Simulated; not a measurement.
# Si4Re4La2, r2SCAN: a self-consistent calculation at fixed positions

Program: an electronic-structure code (development build), plane waves with its own PAW datasets. The cell matches entry 1530561 of the Crystallography Open Database, at 1.034 times its volume per atom.

## Input

Lengths are in Å, energies in eV and positions fractional. Keys for the starting density, mixing and convergence are left out.

```yaml
crystal:
  lattice:
    - [0.0, 4.161989, 0.0]
    - [4.252994, 0.0, 0.0]
    - [2.126497, 2.080994, -10.561704]
  atoms:
    - { symbol: Si, position: [0.606, 0.356, 0.288] }
    - { symbol: Si, position: [0.394, 0.644, 0.712] }
    - { symbol: Re, position: [0.9629, 0.7129, 0.5742] }
    - { symbol: Re, position: [0.0371, 0.2871, 0.4258] }
    - { symbol: Re, position: [0.4619, 0.2119, 0.5762] }
    - { symbol: Re, position: [0.5381, 0.7881, 0.4238] }
    - { symbol: La, position: [0.165, 0.915, 0.17] }
    - { symbol: La, position: [0.835, 0.085, 0.83] }
    - { symbol: Si, position: [0.716, 0.466, 0.068] }
    - { symbol: Si, position: [0.284, 0.534, 0.932] }
kpoints:
  mp_grid: { grid: [5, 4, 2], shift: [0.0, 0.5, 0.5] }
magnetization:
  spin_polarized: false
scf:
  occupations: { method: fermi_dirac }
  lower_state_search: "off"
hamiltonian:
  pseudopotentials: { kind: paw }
  xc: r2scan
basis:
  ecutwfc: 500
```

## Result

- Free energy: -58614.4152 eV per cell, -5861.4415 eV per atom (its zero depends on the PAW datasets)
- Energy extrapolated to zero smearing: -58614.3430 eV per cell
- Valence electrons: 98
- k-points at the start of the run: 20
- Spin: not polarised

Electrons near each atom are the smooth valence density's integral over a sphere (radii in Å: Si 1.40, Re 1.40, La 1.40). The spheres may overlap, only waves up to 11 Å⁻¹ are summed, and the values aren't ionic charges.

| Atom | Electrons |
|---|---|
| Si 1 | 3.82 |
| Si 2 | 3.82 |
| Re 3 | 13.86 |
| Re 4 | 13.86 |
| Re 5 | 13.86 |
| Re 6 | 13.86 |
| La 7 | 8.24 |
| La 8 | 8.24 |
| Si 9 | 3.48 |
| Si 10 | 3.48 |

Long-wave Fourier components of the smooth valence density, as its integral over the cell times exp(-iG·r), in electrons:

| h k l | d, Å | Re | Im |
|---|---|---|---|
| 0 0 1 | 10.562 | -36.2 | 0.00 |
| 0 0 2 | 5.281 | 19.1 | 0.00 |
| 0 1 0 | 4.169 | 4.28 | 0.00 |
| 0 1 1 | 4.169 | 4.28 | 0.00 |
| 1 0 0 | 4.083 | 2.16 | 0.00 |
| 1 0 1 | 4.083 | -2.16 | 0.00 |
| 0 1 2 | 3.640 | -0.25 | 0.00 |
| 0 1 -1 | 3.640 | -0.25 | 0.00 |
| 1 0 2 | 3.583 | -6.73 | 0.00 |
| 1 0 -1 | 3.583 | 6.73 | 0.00 |
| 0 0 3 | 3.521 | -13.0 | 0.00 |
| 0 1 3 | 2.997 | -7.43 | 0.00 |
| 0 1 -2 | 2.997 | -7.43 | 0.00 |
| 1 0 3 | 2.965 | -4.17 | 0.00 |

This state isn't known to be the ground state.
